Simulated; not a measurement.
# Hg2La2F2Se6, r2SCAN: a self-consistent calculation at fixed positions

Program: an electronic-structure code (development build), plane waves with its own PAW datasets. The cell is a known structure type with other elements put in, then strained and with its atoms displaced. It was generated, and needn't be a real material.

## Input

Lengths are in Å, energies in eV and positions fractional. Keys for the starting density, mixing and convergence are left out.

```yaml
crystal:
  lattice:
    - [4.101376, 0.013623, 0.005489]
    - [2.026341, -7.255233, -0.012708]
    - [-0.014228, -0.022411, -10.563042]
  atoms:
    - { symbol: Hg, position: [0.455101, 0.101813, 0.758789] }
    - { symbol: Hg, position: [0.517352, 0.917401, 0.249372] }
    - { symbol: La, position: [0.983236, 0.004043, 0.003717] }
    - { symbol: La, position: [0.001313, 0.001058, 0.501888] }
    - { symbol: F, position: [0.731027, 0.519928, 0.753908] }
    - { symbol: F, position: [0.25501, 0.473479, 0.246227] }
    - { symbol: Se, position: [0.351732, 0.263615, 0.955381] }
    - { symbol: Se, position: [0.638213, 0.752191, 0.443008] }
    - { symbol: Se, position: [0.626473, 0.74522, 0.045516] }
    - { symbol: Se, position: [0.380261, 0.259567, 0.555872] }
    - { symbol: Se, position: [0.048161, 0.882267, 0.75352] }
    - { symbol: Se, position: [0.939566, 0.114715, 0.253476] }
kpoints:
  mp_grid: { grid: [5, 3, 2], shift: [0.0, 0.0, 0.5] }
magnetization:
  spin_polarized: false
scf:
  occupations: { method: fermi_dirac }
  lower_state_search: "off"
hamiltonian:
  pseudopotentials: { kind: paw }
  xc: r2scan
basis:
  ecutwfc: 500
```

## Result

- Free energy: -74674.3104 eV per cell, -6222.8592 eV per atom (its zero depends on the PAW datasets)
- Energy extrapolated to zero smearing: -74674.0558 eV per cell
- Valence electrons: 172
- k-points at the start of the run: 15
- Spin: not polarised

Electrons near each atom are the smooth valence density's integral over a sphere (radii in Å: Hg 1.40, La 1.40, F 0.96, Se 1.40). The spheres may overlap, only waves up to 11 Å⁻¹ are summed, and the values aren't ionic charges.

| Atom | Electrons |
|---|---|
| Hg 1 | 18.90 |
| Hg 2 | 18.95 |
| La 3 | 8.40 |
| La 4 | 8.39 |
| F 5 | 6.52 |
| F 6 | 6.52 |
| Se 7 | 15.07 |
| Se 8 | 15.13 |
| Se 9 | 15.02 |
| Se 10 | 15.05 |
| Se 11 | 15.13 |
| Se 12 | 15.25 |

Long-wave Fourier components of the smooth valence density, as its integral over the cell times exp(-iG·r), in electrons:

| h k l | d, Å | Re | Im |
|---|---|---|---|
| 0 0 1 | 10.563 | 2.16 | -0.32 |
| 0 1 0 | 7.262 | 54.1 | -2.11 |
| 0 1 1 | 5.996 | 15.4 | -2.30 |
| 0 1 -1 | 5.972 | -16.3 | 1.81 |
| 0 0 2 | 5.282 | -15.1 | 2.45 |
| 0 1 2 | 4.280 | -23.5 | 3.15 |
| 0 1 -2 | 4.263 | -19.4 | -0.67 |
| 1 0 0 | 3.954 | -28.4 | -1.19 |
| 1 1 0 | 3.940 | -29.5 | 1.67 |
| 1 0 -1 | 3.708 | -13.2 | -2.06 |
| 1 0 1 | 3.698 | 12.6 | -1.42 |
| 1 1 -1 | 3.693 | 17.0 | -1.75 |
| 1 1 1 | 3.690 | -20.1 | -0.78 |
| 0 2 0 | 3.631 | -11.6 | 1.93 |

This state isn't known to be the ground state.
